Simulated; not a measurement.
# La2Cu8P6, r2SCAN: a self-consistent calculation at fixed positions

Program: an electronic-structure code (development build), plane waves with its own PAW datasets. The cell is strained, with displaced atoms. It was generated, and needn't be a real material.

## Input

Lengths are in Å, energies in eV and positions fractional. Keys for the starting density, mixing and convergence are left out.

```yaml
crystal:
  lattice:
    - [5.626919, -0.054852, 0.062305]
    - [-0.054852, 5.67695, -0.088975]
    - [0.07915, -0.113031, 7.346226]
  atoms:
    - { symbol: La, position: [0.230983, 0.219353, 0.008126] }
    - { symbol: La, position: [0.747487, 0.784679, 0.964092] }
    - { symbol: Cu, position: [0.54121, 0.006537, 0.667342] }
    - { symbol: Cu, position: [0.489362, 0.515242, 0.6589] }
    - { symbol: Cu, position: [0.058517, 0.471595, 0.671099] }
    - { symbol: Cu, position: [0.036117, 0.016778, 0.71272] }
    - { symbol: Cu, position: [0.975535, 0.002066, 0.321085] }
    - { symbol: Cu, position: [0.004209, 0.540076, 0.345312] }
    - { symbol: Cu, position: [0.461009, 0.511215, 0.346458] }
    - { symbol: Cu, position: [0.489797, 0.991566, 0.32338] }
    - { symbol: P, position: [0.740109, 0.291676, 0.879308] }
    - { symbol: P, position: [0.267054, 0.75219, 0.830933] }
    - { symbol: P, position: [0.251373, 0.730735, 0.164331] }
    - { symbol: P, position: [0.772649, 0.234105, 0.175953] }
    - { symbol: P, position: [0.236156, 0.222755, 0.494354] }
    - { symbol: P, position: [0.75878, 0.747228, 0.513088] }
kpoints:
  mp_grid: { grid: [3, 3, 3], shift: [0.5, 0.0, 0.0] }
magnetization:
  spin_polarized: false
scf:
  occupations: { method: fermi_dirac, width: 0.0216 }
  lower_state_search: "off"
hamiltonian:
  pseudopotentials: { kind: paw }
  xc: r2scan
basis:
  ecutwfc: 500
```

## Result

- Free energy: -70140.4840 eV per cell, -4383.7802 eV per atom (its zero depends on the PAW datasets)
- Energy extrapolated to zero smearing: -70140.4811 eV per cell
- Valence electrons: 204
- k-points at the start of the run: 14
- Spin: not polarised

Electrons near each atom are the smooth valence density's integral over a sphere (radii in Å: La 1.40, Cu 1.40, P 1.39). The spheres may overlap, only waves up to 11 Å⁻¹ are summed, and the values aren't ionic charges.

| Atom | Electrons |
|---|---|
| La 1 | 8.42 |
| La 2 | 8.39 |
| Cu 3 | 18.90 |
| Cu 4 | 19.08 |
| Cu 5 | 19.09 |
| Cu 6 | 19.03 |
| Cu 7 | 19.13 |
| Cu 8 | 19.09 |
| Cu 9 | 18.92 |
| Cu 10 | 18.95 |
| P 11 | 4.90 |
| P 12 | 5.05 |
| P 13 | 4.98 |
| P 14 | 5.11 |
| P 15 | 5.17 |
| P 16 | 5.09 |

Long-wave Fourier components of the smooth valence density, as its integral over the cell times exp(-iG·r), in electrons:

| h k l | d, Å | Re | Im |
|---|---|---|---|
| 0 0 1 | 7.342 | -49.2 | 3.04 |
| 0 1 0 | 5.674 | 3.68 | 2.44 |
| 1 0 0 | 5.625 | 0.58 | -9.98 |
| 0 1 -1 | 4.558 | 4.77 | -1.78 |
| 1 0 1 | 4.512 | 8.34 | 4.80 |
| 0 1 1 | 4.424 | 15.8 | -3.71 |
| 1 0 -1 | 4.420 | 3.83 | 4.35 |
| 1 -1 0 | 4.033 | 8.26 | 17.5 |
| 1 1 0 | 3.958 | -5.41 | 7.71 |
| 0 0 2 | 3.671 | -56.6 | 8.09 |
| 1 -1 1 | 3.592 | -3.80 | -2.09 |
| 1 1 -1 | 3.493 | -2.32 | -6.01 |
| 1 -1 -1 | 3.481 | 8.68 | -12.1 |
| 1 1 1 | 3.474 | 8.09 | -7.54 |

This state isn't known to be the ground state.
